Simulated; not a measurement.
# Ni2S4, r2SCAN: a self-consistent calculation at fixed positions

Program: an electronic-structure code (development build), plane waves with its own PAW datasets. The cell is a known structure type with other elements put in, at an estimated volume. It was generated, and needn't be a real material.

## Input

Lengths are in Å, energies in eV and positions fractional. Keys for the starting density, mixing and convergence are left out.

```yaml
crystal:
  lattice:
    - [1.660522, 2.876109, 0.0]
    - [4.981564, -2.876109, 0.0]
    - [0.0, -1.917403, 5.416336]
  atoms:
    - { symbol: Ni, position: [0.0, 0.0, 0.0], spin: 2.0 }
    - { symbol: Ni, position: [0.5, 0.5, 0.0], spin: 2.0 }
    - { symbol: S, position: [0.375, 0.875, 0.75] }
    - { symbol: S, position: [0.875, 0.375, 0.75] }
    - { symbol: S, position: [0.125, 0.625, 0.25] }
    - { symbol: S, position: [0.625, 0.125, 0.25] }
kpoints:
  mp_grid: { grid: [6, 3, 4], shift: [0.0, 0.5, 0.0] }
magnetization:
  spin_polarized: true
scf:
  occupations: { method: fermi_dirac }
hamiltonian:
  pseudopotentials: { kind: paw }
  xc: r2scan
basis:
  ecutwfc: 500
```

## Result

- Free energy: -15315.0607 eV per cell, -2552.5101 eV per atom (its zero depends on the PAW datasets)
- Energy extrapolated to zero smearing: -15315.0139 eV per cell
- Valence electrons: 60
- k-points at the start of the run: 38
- Spin: collinear, with every site's spin moment under 0.01 μB

Electrons near each atom are the smooth valence density's integral over a sphere (radii in Å: Ni 1.38, S 1.32). The spheres may overlap, only waves up to 11 Å⁻¹ are summed, and the values aren't ionic charges.

| Atom | Electrons |
|---|---|
| Ni 1 | 17.81 |
| Ni 2 | 17.81 |
| S 3 | 5.18 |
| S 4 | 5.18 |
| S 5 | 5.18 |
| S 6 | 5.18 |

Long-wave Fourier components of the smooth valence density, as its integral over the cell times exp(-iG·r), in electrons:

| h k l | d, Å | Re | Im |
|---|---|---|---|
| 0 0 1 | 5.416 | 32.5 | 0.00 |
| 1 1 0 | 2.832 | 26.3 | 0.00 |
| 1 -1 -1 | 2.832 | 26.3 | 0.00 |
| 0 2 0 | 2.832 | 26.3 | 0.00 |
| 1 1 -1 | 2.711 | 17.3 | 0.00 |
| 1 -1 0 | 2.711 | 17.3 | 0.00 |
| 0 2 1 | 2.711 | 17.3 | 0.00 |
| 0 0 2 | 2.708 | 17.3 | 0.00 |
| 1 1 1 | 2.347 | 29.3 | 0.00 |
| 1 -1 -2 | 2.347 | 29.3 | 0.00 |
| 0 2 -1 | 2.347 | 29.3 | 0.00 |
| 1 1 -2 | 2.154 | 22.0 | 0.00 |
| 1 -1 1 | 2.154 | 22.0 | 0.00 |
| 0 2 2 | 2.154 | 22.0 | 0.00 |

This state isn't known to be the ground state.
